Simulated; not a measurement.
# Cd5Nb2, a composed functional: a self-consistent calculation at fixed positions

Program: an electronic-structure code (development build), plane waves with its own PAW datasets. The cell is a crystal's, with a point defect. It was generated, and needn't be a real material.

## Input

Lengths are in Å, energies in eV and positions fractional. Keys for the starting density, mixing and convergence are left out.

```yaml
crystal:
  lattice:
    - [7.982496, 0.030404, 0.076071]
    - [0.015202, 4.209382, -0.09947]
    - [0.038036, -0.09947, 4.210683]
  atoms:
    - { symbol: Cd, position: [0.042831, 0.510319, 0.42732] }
    - { symbol: Cd, position: [0.517692, 0.507587, 0.445107] }
    - { symbol: Cd, position: [0.250583, 0.03744, 0.476206] }
    - { symbol: Cd, position: [0.244848, 0.504053, 0.050392] }
    - { symbol: Cd, position: [0.777375, 0.462233, 0.087306] }
    - { symbol: Nb, position: [0.979223, 0.024407, 0.966847] }
    - { symbol: Nb, position: [0.442248, 0.07274, 0.014593] }
kpoints:
  mp_grid: { grid: [1, 3, 3], shift: [0, 0, 0] }
magnetization:
  spin_polarized: false
scf:
  occupations: { method: gaussian, width: 0.0402 }
hamiltonian:
  pseudopotentials: { kind: paw }
  xc:
    exchange: pbe
    correlation: pbe
    exx: [{ coeff: 0.398, omega: 0.594 }, { coeff: 0.055 }]
basis:
  ecutwfc: 420
```

## Result

The hybrid ran on the mesh above. Its free energy and density were then corrected to a 3×4×4 mesh, by adding the change that a PBE run showed between the two meshes.

- Free energy: -50402.0726 eV per cell, -7200.2961 eV per atom (its zero depends on the PAW datasets)
- Valence electrons: 126
- k-points at the start of the run: 5
- Spin: not polarised

Electrons near each atom are the smooth valence density's integral over a sphere (radii in Å: Cd 1.40, Nb 1.40). The spheres may overlap, only waves up to 11 Å⁻¹ are summed, and the values aren't ionic charges.

| Atom | Electrons |
|---|---|
| Cd 1 | 19.31 |
| Cd 2 | 19.00 |
| Cd 3 | 19.31 |
| Cd 4 | 19.50 |
| Cd 5 | 19.08 |
| Nb 6 | 11.22 |
| Nb 7 | 11.46 |

Long-wave Fourier components of the smooth valence density, as its integral over the cell times exp(-iG·r), in electrons:

| h k l | d, Å | Re | Im |
|---|---|---|---|
| 1 0 0 | 7.981 | 3.83 | -24.5 |
| 0 0 1 | 4.207 | 1.45 | -27.3 |
| 0 1 0 | 4.206 | -31.1 | -10.8 |
| 2 0 0 | 3.991 | -2.38 | 0.96 |
| 1 0 1 | 3.751 | 3.32 | 13.1 |
| 1 1 0 | 3.733 | -2.07 | -11.7 |
| 1 -1 0 | 3.708 | -0.89 | -15.3 |
| 1 0 -1 | 3.693 | 5.00 | 13.9 |
| 0 1 -1 | 3.047 | 1.79 | -25.2 |
| 2 0 1 | 2.923 | -23.2 | 21.7 |
| 2 1 0 | 2.907 | 2.49 | 15.6 |
| 0 1 1 | 2.906 | -1.58 | 15.4 |
| 2 -1 0 | 2.883 | -5.33 | 7.69 |
| 2 0 -1 | 2.868 | -19.5 | 13.5 |

This state isn't known to be the ground state.
